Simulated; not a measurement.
# Si2S2Sc2, HSE06: a self-consistent calculation at fixed positions

Program: an electronic-structure code (development build), plane waves with its own PAW datasets. The cell is a known structure type with other elements put in, then strained and with its atoms displaced. It was generated, and needn't be a real material.

## Input

Lengths are in Å, energies in eV and positions fractional. Keys for the starting density, mixing and convergence are left out.

```yaml
crystal:
  lattice:
    - [3.616997, 0.01257, -0.003172]
    - [0.01257, 3.638734, 0.0062]
    - [-0.00721, 0.014095, 8.342613]
  atoms:
    - { symbol: Si, position: [0.000134, 0.989888, 0.003008] }
    - { symbol: Si, position: [0.517358, 0.501327, 0.997598] }
    - { symbol: S, position: [0.018062, 0.508666, 0.617175] }
    - { symbol: S, position: [0.502461, 0.983669, 0.37491] }
    - { symbol: Sc, position: [0.003404, 0.481551, 0.270992] }
    - { symbol: Sc, position: [0.495948, 0.979484, 0.730347] }
kpoints:
  mp_grid: { grid: [3, 3, 1], shift: [0, 0, 0] }
magnetization:
  spin_polarized: false
scf:
  occupations: { method: fermi_dirac, width: 0.0175 }
hamiltonian:
  pseudopotentials: { kind: paw }
  xc: hse06
basis:
  ecutwfc: 420
```

## Result

The hybrid ran on the mesh above. Its free energy and density were then corrected to a 5×5×2 mesh, by adding the change that a PBE run showed between the two meshes.

- Free energy: -7356.4769 eV per cell, -1226.0795 eV per atom (its zero depends on the PAW datasets)
- Valence electrons: 42
- k-points at the start of the run: 5
- Spin: not polarised

Electrons near each atom are the smooth valence density's integral over a sphere (radii in Å: Si 1.40, S 1.32, Sc 1.40). The spheres may overlap, only waves up to 11 Å⁻¹ are summed, and the values aren't ionic charges.

| Atom | Electrons |
|---|---|
| Si 1 | 3.37 |
| Si 2 | 3.37 |
| S 3 | 5.35 |
| S 4 | 5.36 |
| Sc 5 | 9.43 |
| Sc 6 | 9.41 |

Long-wave Fourier components of the smooth valence density, as its integral over the cell times exp(-iG·r), in electrons:

| h k l | d, Å | Re | Im |
|---|---|---|---|
| 0 0 1 | 8.343 | -3.62 | -0.20 |
| 0 0 2 | 4.171 | -10.7 | 0.13 |
| 0 1 0 | 3.639 | -0.04 | 0.78 |
| 1 0 0 | 3.617 | 0.00 | -0.49 |
| 0 1 1 | 3.339 | -1.38 | 8.70 |
| 0 1 -1 | 3.331 | 1.71 | -9.20 |
| 1 0 -1 | 3.321 | -0.45 | 9.56 |
| 1 0 1 | 3.316 | 0.17 | -8.69 |
| 0 0 3 | 2.781 | 8.84 | 0.17 |
| 0 1 2 | 2.747 | 0.02 | 1.57 |
| 0 1 -2 | 2.737 | -0.49 | -1.58 |
| 1 0 -2 | 2.735 | 0.55 | 1.98 |
| 1 0 2 | 2.730 | -0.06 | -1.29 |
| 1 1 0 | 2.574 | -13.4 | -1.22 |

This state isn't known to be the ground state.
